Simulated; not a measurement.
# Al3As3H2Hf, a composed functional: a self-consistent calculation at fixed positions

Program: an electronic-structure code (development build), plane waves with its own PAW datasets. The cell is a stack of two films. It was generated, and needn't be a real material.

## Input

Lengths are in Å, energies in eV and positions fractional. Keys for the starting density, mixing and convergence are left out.

```yaml
crystal:
  lattice:
    - [3.739808, -0.041724, -0.015685]
    - [0.046668, -4.091973, 0.104725]
    - [-0.043932, -0.262249, 10.569259]
  atoms:
    - { symbol: Al, position: [0.140525, 0.608011, 0.208045] }
    - { symbol: Al, position: [0.581684, 0.083924, 0.485755] }
    - { symbol: Al, position: [0.084612, 0.577115, 0.748696] }
    - { symbol: As, position: [0.574194, 0.553186, 0.06242] }
    - { symbol: As, position: [0.120447, 0.0318, 0.343369] }
    - { symbol: As, position: [0.601523, 0.586525, 0.630516] }
    - { symbol: H, position: [0.079433, 0.625453, 0.912119] }
    - { symbol: H, position: [0.07231, 0.177784, 0.906801] }
    - { symbol: Hf, position: [0.580531, 0.91215, 0.906427] }
kpoints:
  mp_grid: { grid: [5, 5, 2], shift: [0.0, 0.0, 0.0] }
magnetization:
  spin_polarized: false
scf:
  occupations: { method: gaussian, width: 0.0224 }
  lower_state_search: "off"
hamiltonian:
  pseudopotentials: { kind: paw }
  xc:
    exchange: { pbe: { weight: 1.0, kappa: 1.242, mu: 0.1034 } }
    correlation: pbe
total_charge: -1
basis:
  ecutwfc: 420
```

## Result

- Free energy: -31525.9873 eV per cell, -3502.8875 eV per atom (its zero depends on the PAW datasets)
- Energy extrapolated to zero smearing: -31525.9869 eV per cell
- Valence electrons: 83
- k-points at the start of the run: 26
- Spin: not polarised

Electrons near each atom are the smooth valence density's integral over a sphere (radii in Å: Al 1.40, As 1.40, H 0.66, Hf 1.40). The spheres may overlap, only waves up to 11 Å⁻¹ are summed, and the values aren't ionic charges.

| Atom | Electrons |
|---|---|
| Al 1 | 2.32 |
| Al 2 | 2.26 |
| Al 3 | 2.59 |
| As 4 | 14.77 |
| As 5 | 14.40 |
| As 6 | 14.47 |
| H 7 | 0.65 |
| H 8 | 0.63 |
| Hf 9 | 24.36 |

Long-wave Fourier components of the smooth valence density, as its integral over the cell times exp(-iG·r), in electrons:

| h k l | d, Å | Re | Im |
|---|---|---|---|
| 0 0 1 | 10.559 | 16.0 | 7.75 |
| 0 0 2 | 5.279 | 11.1 | 11.5 |
| 0 1 0 | 4.087 | 6.59 | 19.1 |
| 0 1 1 | 3.878 | -7.38 | 6.61 |
| 0 1 -1 | 3.748 | 13.6 | 13.3 |
| 1 0 0 | 3.739 | -26.3 | 12.2 |
| 1 0 -1 | 3.535 | -5.31 | 28.6 |
| 0 0 3 | 3.520 | 18.6 | 14.3 |
| 1 0 1 | 3.514 | -33.7 | -6.78 |
| 0 1 2 | 3.314 | -1.58 | 46.5 |
| 0 1 -2 | 3.156 | -4.44 | -33.9 |
| 1 0 -2 | 3.065 | -23.7 | 1.24 |
| 1 0 2 | 3.038 | -7.06 | 17.5 |
| 1 1 0 | 2.791 | -1.14 | -23.6 |

This state isn't known to be the ground state.
